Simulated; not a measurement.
# In2Pr2Ag4, a composed functional: a self-consistent calculation at fixed positions

Program: an electronic-structure code (development build), plane waves with its own PAW datasets. The cell is strained, with displaced atoms. It was generated, and needn't be a real material.

## Input

Lengths are in Å, energies in eV and positions fractional. Keys for the starting density, mixing and convergence are left out.

```yaml
crystal:
  lattice:
    - [-7.185239, 3.606234, 3.55608]
    - [3.575213, 0.020218, 3.501049]
    - [3.593654, 3.606527, 0.001776]
  atoms:
    - { symbol: In, position: [0.997475, 0.993408, 0.012967] }
    - { symbol: In, position: [0.494214, 0.504273, 0.49357] }
    - { symbol: Pr, position: [0.255331, 0.740656, 0.756983] }
    - { symbol: Pr, position: [0.751296, 0.22679, 0.263742] }
    - { symbol: Ag, position: [0.123797, 0.396287, 0.351203] }
    - { symbol: Ag, position: [0.624122, 0.873409, 0.853018] }
    - { symbol: Ag, position: [0.368393, 0.108373, 0.128633] }
    - { symbol: Ag, position: [0.875175, 0.633968, 0.630088] }
kpoints:
  mp_grid: { grid: [2, 4, 4], shift: [0.0, 0.0, 0.5] }
magnetization:
  spin_polarized: false
scf:
  occupations: { method: fermi_dirac, width: 0.0102 }
  lower_state_search: "off"
hamiltonian:
  pseudopotentials: { kind: paw }
  xc: { exchange: rpw86, correlation: lyp }
basis:
  ecutwfc: 420
```

## Result

- Free energy: -55794.1025 eV per cell, -6974.2628 eV per atom (its zero depends on the PAW datasets)
- Energy extrapolated to zero smearing: -55794.0968 eV per cell
- Valence electrons: 128
- k-points at the start of the run: 16
- Spin: not polarised

Electrons near each atom are the smooth valence density's integral over a sphere (radii in Å: In 1.40, Pr 1.40, Ag 1.40). The spheres may overlap, only waves up to 11 Å⁻¹ are summed, and the values aren't ionic charges.

| Atom | Electrons |
|---|---|
| In 1 | 11.50 |
| In 2 | 11.51 |
| Pr 3 | 10.45 |
| Pr 4 | 10.45 |
| Ag 5 | 18.15 |
| Ag 6 | 18.15 |
| Ag 7 | 18.16 |
| Ag 8 | 18.15 |

Long-wave Fourier components of the smooth valence density, as its integral over the cell times exp(-iG·r), in electrons:

| h k l | d, Å | Re | Im |
|---|---|---|---|
| 1 0 0 | 8.275 | 0.29 | -0.74 |
| 0 0 1 | 4.328 | -0.14 | -1.17 |
| 1 -1 -1 | 4.319 | -0.18 | -2.66 |
| 0 1 0 | 4.236 | 0.95 | 4.16 |
| 2 0 0 | 4.138 | 2.25 | 1.62 |
| 0 1 1 | 4.125 | 0.54 | -0.91 |
| 1 0 -1 | 4.122 | 8.66 | -0.07 |
| 1 -1 0 | 4.093 | 1.06 | 2.22 |
| 1 0 1 | 3.601 | -25.1 | -5.18 |
| 2 -1 -1 | 3.588 | -25.2 | 0.73 |
| 1 1 0 | 3.514 | -25.1 | 2.00 |
| 2 -1 0 | 3.282 | -0.99 | 1.18 |
| 1 1 1 | 3.276 | -0.19 | -3.78 |
| 2 0 -1 | 3.269 | -0.07 | -0.17 |

This state isn't known to be the ground state.
